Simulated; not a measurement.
# Tb2Sb2, PBE: a self-consistent calculation at fixed positions

Program: an electronic-structure code (development build), plane waves with its own PAW datasets. The cell is strained, with displaced atoms. It was generated, and needn't be a real material.

## Input

Lengths are in Å, energies in eV and positions fractional. Keys for the starting density, mixing and convergence are left out.

```yaml
crystal:
  lattice:
    - [-6.227008, 2.957588, 3.188612]
    - [3.039595, 0.005883, 3.034911]
    - [3.126586, 3.064859, -0.081107]
  atoms:
    - { symbol: Tb, position: [0.952844, 0.996133, 0.95733], spin: 6.0 }
    - { symbol: Tb, position: [0.482197, 0.52055, 0.48801], spin: -6.0 }
    - { symbol: Sb, position: [0.190151, 0.700345, 0.70116], spin: 0.0 }
    - { symbol: Sb, position: [0.76751, 0.277119, 0.297173], spin: 0.0 }
kpoints:
  mp_grid: { grid: [3, 5, 5], shift: [0.5, 0.0, 0.5] }
magnetization:
  spin_polarized: true
scf:
  occupations: { method: fermi_dirac }
hamiltonian:
  pseudopotentials: { kind: paw }
  xc: pbe
basis:
  ecutwfc: 420
```

## Result

- Free energy: -32859.6474 eV per cell, -8214.9118 eV per atom (its zero depends on the PAW datasets)
- Energy extrapolated to zero smearing: -32859.4776 eV per cell
- Valence electrons: 68
- k-points at the start of the run: 38
- Spin: collinear
- Total spin moment of the cell: about 0.2 μB

Electrons near each atom are the smooth valence density's integral over a sphere (radii in Å: Tb 1.40, Sb 1.40). The spheres may overlap, only waves up to 11 Å⁻¹ are summed, and the values aren't ionic charges. The spin moments are the program's own, from other spheres that don't overlap.

| Atom | Electrons | Spin moment, μB |
|---|---|---|
| Tb 1 | 16.96 | 5.83 |
| Tb 2 | 16.65 | -5.77 |
| Sb 3 | 13.28 | 0.01 |
| Sb 4 | 13.45 | 0.01 |

Long-wave Fourier components of the smooth valence density, as its integral over the cell times exp(-iG·r), in electrons:

| h k l | d, Å | Re | Im |
|---|---|---|---|
| 1 0 0 | 7.111 | 5.85 | 3.92 |
| 0 0 1 | 3.719 | -6.64 | 2.52 |
| 1 -1 -1 | 3.703 | 6.43 | -1.81 |
| 0 1 0 | 3.694 | -4.83 | 1.66 |
| 1 0 -1 | 3.635 | 5.80 | -1.80 |
| 2 0 0 | 3.556 | 5.95 | 5.38 |
| 0 1 1 | 3.511 | 7.90 | 1.72 |
| 1 -1 0 | 3.502 | 4.73 | 5.28 |
| 2 -1 -1 | 3.096 | 40.5 | 10.1 |
| 1 1 0 | 3.092 | 38.8 | 6.76 |
| 1 0 1 | 3.036 | 36.4 | 10.4 |
| 2 0 -1 | 2.904 | -3.48 | 1.08 |
| 1 1 1 | 2.786 | -13.4 | 2.94 |
| 2 -1 0 | 2.781 | -4.99 | 1.30 |

This state isn't known to be the ground state. An open f shell has many self-consistent states, and a run often ends in a higher one.
